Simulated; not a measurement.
# Cl6Am2, a composed functional: a self-consistent calculation at fixed positions

Program: an electronic-structure code (development build), plane waves with its own PAW datasets. The cell matches entry 2106266 of the Crystallography Open Database, at 1.045 times its volume per atom.

## Input

Lengths are in Å, energies in eV and positions fractional. Keys for the starting density, mixing and convergence are left out.

```yaml
crystal:
  lattice:
    - [7.490896, 0.0, 0.0]
    - [-3.745448, 6.487307, 0.0]
    - [0.0, 0.0, 4.276163]
  atoms:
    - { symbol: Cl, position: [0.3877, 0.3019, 0.25] }
    - { symbol: Cl, position: [0.0858, 0.3877, 0.75] }
    - { symbol: Cl, position: [0.6981, 0.0858, 0.25] }
    - { symbol: Cl, position: [0.6123, 0.6981, 0.75] }
    - { symbol: Cl, position: [0.9142, 0.6123, 0.25] }
    - { symbol: Cl, position: [0.3019, 0.9142, 0.75] }
    - { symbol: Am, position: [0.3333, 0.6667, 0.25] }
    - { symbol: Am, position: [0.6666, 0.3333, 0.75] }
kpoints:
  mp_grid: { grid: [3, 3, 4], shift: [0.0, 0.0, 0.5] }
magnetization:
  spin_polarized: false
scf:
  occupations: { method: fermi_dirac }
  lower_state_search: "off"
hamiltonian:
  pseudopotentials: { kind: paw }
  xc: { exchange: { b88: 0.63, rpbe: 0.37 }, correlation: lyp }
basis:
  ecutwfc: 420
```

## Result

- Free energy: -37788.2788 eV per cell, -4723.5348 eV per atom (its zero depends on the PAW datasets)
- Energy extrapolated to zero smearing: -37787.6781 eV per cell
- Valence electrons: 76
- k-points at the start of the run: 10
- Spin: not polarised

Electrons near each atom are the smooth valence density's integral over a sphere (radii in Å: Cl 1.28, Am 1.40). The spheres may overlap, only waves up to 11 Å⁻¹ are summed, and the values aren't ionic charges.

| Atom | Electrons |
|---|---|
| Cl 1 | 6.24 |
| Cl 2 | 6.24 |
| Cl 3 | 6.24 |
| Cl 4 | 6.24 |
| Cl 5 | 6.24 |
| Cl 6 | 6.24 |
| Am 7 | 14.15 |
| Am 8 | 14.15 |

Long-wave Fourier components of the smooth valence density, as the integral over the cell of the density times exp(-iG·r), in electrons:

| h k l | d, Å | Re | Im |
|---|---|---|---|
| 0 1 0 | 6.487 | -16.7 | 0.00 |
| 1 0 0 | 6.487 | -16.7 | 0.00 |
| 1 -1 0 | 6.487 | -16.7 | 0.00 |
| 1 1 0 | 3.745 | 10.8 | 0.01 |
| 1 -2 0 | 3.745 | 10.8 | 0.01 |
| 2 -1 0 | 3.745 | 10.8 | 0.01 |
| 0 1 1 | 3.570 | 10.4 | 0.00 |
| 0 1 -1 | 3.570 | -10.4 | 0.00 |
| 1 0 1 | 3.570 | -10.4 | -0.01 |
| 1 0 -1 | 3.570 | 10.4 | 0.01 |
| 1 -1 1 | 3.570 | 10.4 | 0.01 |
| 1 -1 -1 | 3.570 | -10.4 | -0.01 |
| 0 2 0 | 3.244 | -10.4 | 0.00 |
| 2 0 0 | 3.244 | -10.4 | -0.01 |

This state isn't known to be the ground state.
